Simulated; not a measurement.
# CeSi2Cr2C, a composed functional: a self-consistent calculation at fixed positions

Program: an electronic-structure code (development build), plane waves with its own PAW datasets. The cell is strained, with displaced atoms. It was generated, and needn't be a real material.

## Input

Lengths are in Å, energies in eV and positions fractional. Keys for the starting density, mixing and convergence are left out.

```yaml
crystal:
  lattice:
    - [4.088172, 0.001719, -0.0441]
    - [0.001719, 3.974041, -0.04559]
    - [-0.058086, -0.060049, 5.326232]
  atoms:
    - { symbol: Ce, position: [0.025507, 0.986798, 0.019946] }
    - { symbol: Si, position: [0.478954, 0.507489, 0.19308] }
    - { symbol: Si, position: [0.507999, 0.513733, 0.771141] }
    - { symbol: Cr, position: [0.012298, 0.507828, 0.497404] }
    - { symbol: Cr, position: [0.459117, 0.02735, 0.508416] }
    - { symbol: C, position: [0.983343, 0.050073, 0.503554] }
kpoints:
  mp_grid: { grid: [5, 5, 4], shift: [0.0, 0.0, 0.0] }
magnetization:
  spin_polarized: false
scf:
  occupations: { method: fermi_dirac }
  lower_state_search: "off"
hamiltonian:
  pseudopotentials: { kind: paw }
  xc: { exchange: { slater: 0.6, pbe: 0.4 }, correlation: lyp }
basis:
  ecutwfc: 420
```

## Result

- Free energy: -14552.7990 eV per cell, -2425.4665 eV per atom (its zero depends on the PAW datasets)
- Energy extrapolated to zero smearing: -14552.6875 eV per cell
- Valence electrons: 52
- k-points at the start of the run: 51
- Spin: not polarised

Electrons near each atom are the smooth valence density's integral over a sphere (radii in Å: Ce 1.40, Si 1.40, Cr 1.40, C 1.06). The spheres may overlap, only waves up to 11 Å⁻¹ are summed, and the values aren't ionic charges.

| Atom | Electrons |
|---|---|
| Ce 1 | 9.45 |
| Si 2 | 3.68 |
| Si 3 | 3.75 |
| Cr 4 | 14.05 |
| Cr 5 | 13.95 |
| C 6 | 3.94 |

Long-wave Fourier components of the smooth valence density, as its integral over the cell times exp(-iG·r), in electrons:

| h k l | d, Å | Re | Im |
|---|---|---|---|
| 0 0 1 | 5.324 | -17.8 | -0.42 |
| 1 0 0 | 4.087 | 6.08 | -4.72 |
| 0 1 0 | 3.973 | 5.44 | -1.44 |
| 1 0 -1 | 3.277 | 1.86 | 3.53 |
| 0 1 -1 | 3.220 | 2.05 | 2.48 |
| 1 0 1 | 3.209 | 1.31 | 0.80 |
| 0 1 1 | 3.150 | 2.18 | 2.47 |
| 1 1 0 | 2.850 | -9.88 | -0.48 |
| 1 -1 0 | 2.848 | -9.43 | -3.38 |
| 0 0 2 | 2.662 | 21.4 | -1.95 |
| 1 1 -1 | 2.546 | 18.0 | 0.48 |
| 1 -1 1 | 2.513 | 17.4 | 1.14 |
| 1 -1 -1 | 2.510 | 17.0 | 2.25 |
| 1 1 1 | 2.480 | 17.7 | -0.75 |

This state isn't known to be the ground state.
